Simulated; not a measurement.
# Ti4Re2Si4, r2SCAN: a self-consistent calculation at fixed positions

Program: an electronic-structure code (development build), plane waves with its own PAW datasets. The cell is a known structure type with other elements put in, then strained and with its atoms displaced. It was generated, and needn't be a real material.

## Input

Lengths are in Å, energies in eV and positions fractional. Keys for the starting density, mixing and convergence are left out.

```yaml
crystal:
  lattice:
    - [6.574517, 0.036948, -0.051882]
    - [0.036948, 6.382012, 0.20405]
    - [-0.028052, 0.110328, 3.524234]
  atoms:
    - { symbol: Ti, position: [0.177499, 0.676884, 0.528001] }
    - { symbol: Ti, position: [0.320341, 0.178888, 0.507787] }
    - { symbol: Ti, position: [0.820264, 0.321887, 0.496698] }
    - { symbol: Ti, position: [0.677704, 0.818827, 0.510298] }
    - { symbol: Re, position: [0.001797, 0.012308, 0.982225] }
    - { symbol: Re, position: [0.503112, 0.493294, 0.999987] }
    - { symbol: Si, position: [0.399031, 0.886667, 0.003751] }
    - { symbol: Si, position: [0.113132, 0.388687, 0.977511] }
    - { symbol: Si, position: [0.613985, 0.118061, 0.025413] }
    - { symbol: Si, position: [0.884703, 0.622241, 0.000757] }
kpoints:
  mp_grid: { grid: [3, 3, 5], shift: [0.0, 0.5, 0.5] }
magnetization:
  spin_polarized: false
scf:
  occupations: { method: methfessel_paxton, width: 0.0165 }
  lower_state_search: "off"
hamiltonian:
  pseudopotentials: { kind: paw }
  xc: r2scan
basis:
  ecutwfc: 500
```

## Result

- Free energy: -34341.0469 eV per cell, -3434.1047 eV per atom (its zero depends on the PAW datasets)
- Energy extrapolated to zero smearing: -34341.0468 eV per cell
- Valence electrons: 94
- k-points at the start of the run: 23
- Spin: not polarised

Electrons near each atom are the smooth valence density's integral over a sphere (radii in Å: Ti 1.40, Re 1.40, Si 1.40). The spheres may overlap, only waves up to 11 Å⁻¹ are summed, and the values aren't ionic charges.

| Atom | Electrons |
|---|---|
| Ti 1 | 11.04 |
| Ti 2 | 11.06 |
| Ti 3 | 11.07 |
| Ti 4 | 11.10 |
| Re 5 | 13.59 |
| Re 6 | 13.63 |
| Si 7 | 4.08 |
| Si 8 | 4.13 |
| Si 9 | 4.16 |
| Si 10 | 4.07 |

Long-wave Fourier components of the smooth valence density, as its integral over the cell times exp(-iG·r), in electrons:

| h k l | d, Å | Re | Im |
|---|---|---|---|
| 1 0 0 | 6.574 | -0.16 | 0.35 |
| 0 1 0 | 6.372 | -0.29 | -1.44 |
| 1 1 0 | 4.603 | 10.2 | -0.71 |
| 1 -1 0 | 4.548 | 10.6 | 0.09 |
| 0 0 1 | 3.519 | -7.15 | 3.25 |
| 2 0 0 | 3.287 | -0.33 | -0.89 |
| 0 2 0 | 3.186 | -1.04 | -0.87 |
| 0 1 1 | 3.166 | -1.28 | -0.43 |
| 1 0 -1 | 3.123 | -1.59 | -1.38 |
| 1 0 1 | 3.081 | 1.39 | 1.46 |
| 0 1 -1 | 3.001 | 1.44 | -1.35 |
| 2 1 0 | 2.936 | 17.6 | -0.31 |
| 2 -1 0 | 2.907 | -17.0 | 0.90 |
| 1 2 0 | 2.881 | -17.3 | -2.37 |

This state isn't known to be the ground state.
